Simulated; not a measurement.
# S6CdPd, r2SCAN +U with spin-orbit coupling: a self-consistent calculation at fixed positions

Program: an electronic-structure code (development build), plane waves with its own PAW datasets. The cell is a known structure type with other elements put in, at an estimated volume. It was generated, and needn't be a real material.

## Input

Lengths are in Å, energies in eV and positions fractional. Keys for the starting density, mixing and convergence are left out.

```yaml
crystal:
  lattice:
    - [6.053053, 0.0, 0.0]
    - [-3.026526, 5.2421, 0.0]
    - [-3.026526, 1.747367, 5.764865]
  atoms:
    - { symbol: S, position: [0.248, 0.085, 0.787] }
    - { symbol: S, position: [0.915, 0.376, 0.787] }
    - { symbol: S, position: [0.624, 0.752, 0.787] }
    - { symbol: S, position: [0.752, 0.915, 0.213] }
    - { symbol: S, position: [0.085, 0.624, 0.213] }
    - { symbol: S, position: [0.376, 0.248, 0.213] }
    - { symbol: Cd, position: [0.5, 0.5, 0.5] }
    - { symbol: Pd, position: [0.0, 0.0, 0.0], spin: 1, spin_axis: [1.0, 0.0, 0.0] }
kpoints:
  mp_grid: { grid: [4, 4, 3], shift: [0.5, 0.5, 0.0] }
magnetization:
  noncollinear: true
  spin_orbit: true
scf:
  occupations: { method: fermi_dirac }
hamiltonian:
  pseudopotentials: { kind: paw_fr }
  xc: r2scan
  hubbard:
    projectors: all-electron-ortho-atomic
    sites: [{ species: Pd, l: d, u_eff: 2.07 }]
basis:
  ecutwfc: 500
```

## Result

- Free energy: -20665.6943 eV per cell, -2583.2118 eV per atom (its zero depends on the PAW datasets)
- Energy extrapolated to zero smearing: -20665.6083 eV per cell
- Valence electrons: 74
- k-points at the start of the run: 24
- Spin: spinor wavefunctions
- Total spin moment of the cell: about (5.6, 0.0, 0.0) μB

Electrons near each atom are the smooth valence density's integral over a sphere (radii in Å: S 1.32, Cd 1.40, Pd 1.40). The spheres may overlap, only waves up to 11 Å⁻¹ are summed, and the values aren't ionic charges. The spin moments are the program's own, under a smooth weight round each atom that overlaps its neighbours', so an atom can show some of a neighbour's spin and they needn't add up to the total.

| Atom | Electrons | Spin moment (x, y, z), μB |
|---|---|---|
| S 1 | 5.13 | 0.65, 0.00, 0.00 |
| S 2 | 5.13 | 0.65, 0.00, 0.00 |
| S 3 | 5.13 | 0.65, 0.00, 0.00 |
| S 4 | 5.13 | 0.65, 0.00, 0.00 |
| S 5 | 5.13 | 0.65, 0.00, 0.00 |
| S 6 | 5.13 | 0.65, 0.00, 0.00 |
| Cd 7 | 18.74 | 0.06, 0.00, 0.00 |
| Pd 8 | 18.10 | 0.15, 0.00, 0.00 |

Eigenvalues of the Hubbard occupation matrices (spin and orbital together):

- Pd 8 4d: 0.73 0.73 0.76 0.76 0.95 0.96 0.96 0.99 0.99 0.99

Long-wave Fourier components of the smooth valence density, as its integral over the cell times exp(-iG·r), in electrons:

| h k l | d, Å | Re | Im |
|---|---|---|---|
| 0 0 1 | 5.765 | 4.70 | 0.00 |
| 0 1 0 | 5.017 | -0.46 | 0.00 |
| 1 0 0 | 5.017 | -0.46 | 0.00 |
| 1 -1 -1 | 5.017 | -0.46 | 0.00 |
| 0 1 1 | 4.483 | 32.7 | 0.00 |
| 1 0 -1 | 4.483 | 32.7 | 0.00 |
| 1 -1 0 | 4.483 | 32.7 | 0.00 |
| 0 1 -1 | 3.336 | 25.7 | 0.00 |
| 1 0 1 | 3.336 | 25.7 | 0.00 |
| 1 -1 -2 | 3.336 | 25.7 | 0.00 |
| 1 1 0 | 3.026 | 17.6 | 0.00 |
| 1 -2 -1 | 3.026 | 17.6 | 0.00 |
| 2 -1 -1 | 3.026 | 17.6 | 0.00 |
| 0 1 2 | 2.887 | -2.15 | 0.00 |

This state isn't known to be the ground state.
